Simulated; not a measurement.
# RuMnF2, PBE: a self-consistent calculation at fixed positions

Program: an electronic-structure code (development build), plane waves with its own PAW datasets. The cell is a known structure type with other elements put in, at an estimated volume. It was generated, and needn't be a real material.

## Input

Lengths are in Å, energies in eV and positions fractional. Keys for the starting density, mixing and convergence are left out.

```yaml
crystal:
  lattice:
    - [1.526933, 2.644725, 0.0]
    - [-1.526933, 2.644725, 0.0]
    - [0.0, -1.763147, 5.562228]
  atoms:
    - { symbol: Ru, position: [0.5, 0.5, 0.5] }
    - { symbol: Mn, position: [0.0, 0.0, 0.0] }
    - { symbol: F, position: [0.235, 0.235, 0.705] }
    - { symbol: F, position: [0.765, 0.765, 0.295] }
kpoints:
  mp_grid: { grid: [7, 7, 3], shift: [0.0, 0.0, 0.0] }
magnetization:
  spin_polarized: false
scf:
  occupations: { method: fermi_dirac, width: 0.0558 }
  lower_state_search: "off"
hamiltonian:
  pseudopotentials: { kind: paw }
  xc: pbe
basis:
  ecutwfc: 420
```

## Result

- Free energy: -11385.4974 eV per cell, -2846.3743 eV per atom (its zero depends on the PAW datasets)
- Energy extrapolated to zero smearing: -11385.4421 eV per cell
- Valence electrons: 45
- k-points at the start of the run: 44
- Spin: not polarised

Electrons near each atom are the smooth valence density's integral over a sphere (radii in Å: Ru 1.40, Mn 1.40, F 0.96). The spheres may overlap, only waves up to 11 Å⁻¹ are summed, and the values aren't ionic charges.

| Atom | Electrons |
|---|---|
| Ru 1 | 15.34 |
| Mn 2 | 14.03 |
| F 3 | 6.76 |
| F 4 | 6.76 |

Long-wave Fourier components of the smooth valence density, as its integral over the cell times exp(-iG·r), in electrons:

| h k l | d, Å | Re | Im |
|---|---|---|---|
| 0 0 1 | 5.562 | -3.90 | 0.00 |
| 0 0 2 | 2.781 | 10.4 | 0.00 |
| 0 1 0 | 2.612 | 1.91 | 0.00 |
| 1 0 0 | 2.612 | 1.91 | 0.00 |
| 1 1 -1 | 2.612 | 1.91 | 0.00 |
| 0 1 -1 | 2.521 | 7.89 | 0.00 |
| 1 0 -1 | 2.521 | 7.89 | 0.00 |
| 1 1 0 | 2.521 | 7.89 | 0.00 |
| 1 0 1 | 2.234 | 23.4 | 0.00 |
| 1 1 -2 | 2.234 | 23.4 | 0.00 |
| 0 1 1 | 2.234 | 23.4 | 0.00 |
| 0 1 -2 | 2.073 | 5.31 | 0.00 |
| 1 0 -2 | 2.073 | 5.31 | 0.00 |
| 1 1 1 | 2.073 | 5.31 | 0.00 |

This state isn't known to be the ground state.
